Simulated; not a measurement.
# O4K2Br2S2, a composed functional: a self-consistent calculation at fixed positions

Program: an electronic-structure code (development build), plane waves with its own PAW datasets. The cell is a known structure type with other elements put in, at an estimated volume. It was generated, and needn't be a real material.

## Input

Lengths are in Å, energies in eV and positions fractional. Keys for the starting density, mixing and convergence are left out.

```yaml
crystal:
  lattice:
    - [7.615963, 0.0, 0.0]
    - [0.0, 6.194944, 0.0]
    - [-1.551755, 0.0, 4.853519]
  atoms:
    - { symbol: O, position: [0.6891, 0.0363, 0.3323] }
    - { symbol: O, position: [0.3109, 0.5363, 0.6677] }
    - { symbol: O, position: [0.3109, 0.9637, 0.6677] }
    - { symbol: O, position: [0.6891, 0.4637, 0.3323] }
    - { symbol: K, position: [0.2894, 0.25, 0.1517] }
    - { symbol: K, position: [0.7106, 0.75, 0.8483] }
    - { symbol: Br, position: [0.8814, 0.25, 0.7818] }
    - { symbol: Br, position: [0.1186, 0.75, 0.2182] }
    - { symbol: S, position: [0.8278, 0.25, 0.4245] }
    - { symbol: S, position: [0.1722, 0.75, 0.5755] }
kpoints:
  mp_grid: { grid: [3, 3, 4], shift: [0.5, 0.5, 0.5] }
magnetization:
  spin_polarized: false
scf:
  occupations: { method: fermi_dirac }
  lower_state_search: "off"
hamiltonian:
  pseudopotentials: { kind: paw }
  xc: { exchange: r2scan, correlation: pbe }
basis:
  ecutwfc: 500
```

## Result

- Free energy: -12749.3073 eV per cell, -1274.9307 eV per atom (its zero depends on the PAW datasets)
- Energy extrapolated to zero smearing: -12749.3073 eV per cell
- Valence electrons: 68
- k-points at the start of the run: 12
- Spin: not polarised

Electrons near each atom are the smooth valence density's integral over a sphere (radii in Å: O 0.95, K 1.40, Br 1.40, S 1.32). The spheres may overlap, only waves up to 11 Å⁻¹ are summed, and the values aren't ionic charges.

| Atom | Electrons |
|---|---|
| O 1 | 5.69 |
| O 2 | 5.69 |
| O 3 | 5.69 |
| O 4 | 5.69 |
| K 5 | 7.80 |
| K 6 | 7.80 |
| Br 7 | 6.86 |
| Br 8 | 6.86 |
| S 9 | 7.02 |
| S 10 | 7.02 |

Long-wave Fourier components of the smooth valence density, as its integral over the cell times exp(-iG·r), in electrons:

| h k l | d, Å | Re | Im |
|---|---|---|---|
| 1 0 0 | 7.254 | 0.78 | 0.00 |
| 0 0 1 | 4.854 | -8.43 | 0.00 |
| 1 0 -1 | 4.759 | -3.90 | 0.00 |
| 1 1 0 | 4.711 | 4.92 | 0.00 |
| 1 -1 0 | 4.711 | -4.92 | 0.00 |
| 0 1 1 | 3.821 | -9.12 | 0.00 |
| 0 1 -1 | 3.821 | 9.12 | 0.00 |
| 1 1 -1 | 3.774 | -21.0 | 0.00 |
| 1 -1 -1 | 3.774 | 21.0 | 0.00 |
| 2 0 0 | 3.627 | -27.4 | 0.00 |
| 1 0 1 | 3.563 | 4.93 | 0.00 |
| 2 0 -1 | 3.453 | 16.0 | 0.00 |
| 2 1 0 | 3.130 | 12.4 | 0.00 |
| 2 -1 0 | 3.130 | -12.4 | 0.00 |

This state isn't known to be the ground state.
